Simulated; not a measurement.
# Gd4Au4Hg2Be, PBE: a self-consistent calculation at fixed positions

Program: an electronic-structure code (development build), plane waves with its own PAW datasets. The cell is a crystal's, with a point defect. It was generated, and needn't be a real material.

## Input

Lengths are in Å, energies in eV and positions fractional. Keys for the starting density, mixing and convergence are left out.

```yaml
crystal:
  lattice:
    - [8.209527, -0.043724, 0.035671]
    - [-0.043724, 8.231008, 0.009725]
    - [0.016976, 0.004628, 3.886308]
  atoms:
    - { symbol: Gd, position: [0.184774, 0.636208, 0.445834] }
    - { symbol: Gd, position: [0.312727, 0.203648, 0.484257] }
    - { symbol: Gd, position: [0.812583, 0.329832, 0.476302] }
    - { symbol: Gd, position: [0.694984, 0.850421, 0.484456] }
    - { symbol: Au, position: [0.626766, 0.121846, 0.985246] }
    - { symbol: Au, position: [0.861623, 0.628386, 0.024561] }
    - { symbol: Au, position: [0.354569, 0.874841, 0.998333] }
    - { symbol: Au, position: [0.107995, 0.388975, 0.96543] }
    - { symbol: Hg, position: [0.005712, 0.990749, 0.012642] }
    - { symbol: Hg, position: [0.507112, 0.482597, 0.974529] }
    - { symbol: Be, position: [0.038981, 0.06558, 0.564807] }
kpoints:
  mp_grid: { grid: [3, 3, 5], shift: [0.0, 0.5, 0.0] }
magnetization:
  spin_polarized: false
scf:
  occupations: { method: fermi_dirac }
  lower_state_search: "off"
hamiltonian:
  pseudopotentials: { kind: paw }
  xc: pbe
basis:
  ecutwfc: 420
```

## Result

- Free energy: -117622.1877 eV per cell, -10692.9262 eV per atom (its zero depends on the PAW datasets)
- Energy extrapolated to zero smearing: -117620.4300 eV per cell
- Valence electrons: 190
- k-points at the start of the run: 23
- Spin: not polarised

Electrons near each atom are the smooth valence density's integral over a sphere (radii in Å: Gd 1.40, Au 1.40, Hg 1.40, Be 1.31). The spheres may overlap, only waves up to 11 Å⁻¹ are summed, and the values aren't ionic charges.

| Atom | Electrons |
|---|---|
| Gd 1 | 15.84 |
| Gd 2 | 15.86 |
| Gd 3 | 15.84 |
| Gd 4 | 15.80 |
| Au 5 | 17.87 |
| Au 6 | 17.87 |
| Au 7 | 17.79 |
| Au 8 | 17.95 |
| Hg 9 | 18.89 |
| Hg 10 | 18.54 |
| Be 11 | 3.03 |

Long-wave Fourier components of the smooth valence density, as its integral over the cell times exp(-iG·r), in electrons:

| h k l | d, Å | Re | Im |
|---|---|---|---|
| 0 1 0 | 8.231 | -3.15 | -4.45 |
| 1 0 0 | 8.209 | 4.68 | 1.19 |
| 1 -1 0 | 5.843 | -7.69 | 0.03 |
| 1 1 0 | 5.782 | -8.65 | 7.03 |
| 0 2 0 | 4.115 | 9.75 | 7.47 |
| 2 0 0 | 4.104 | -9.25 | -2.70 |
| 0 0 1 | 3.886 | 35.0 | -4.68 |
| 1 -2 0 | 3.695 | 2.51 | 1.40 |
| 2 -1 0 | 3.689 | 7.62 | 4.75 |
| 1 2 0 | 3.663 | 5.39 | -1.64 |
| 2 1 0 | 3.658 | -9.42 | -5.00 |
| 1 0 1 | 3.524 | 0.58 | -4.11 |
| 0 1 1 | 3.518 | 7.73 | 4.35 |
| 0 1 -1 | 3.511 | -3.86 | 5.05 |

This state isn't known to be the ground state.
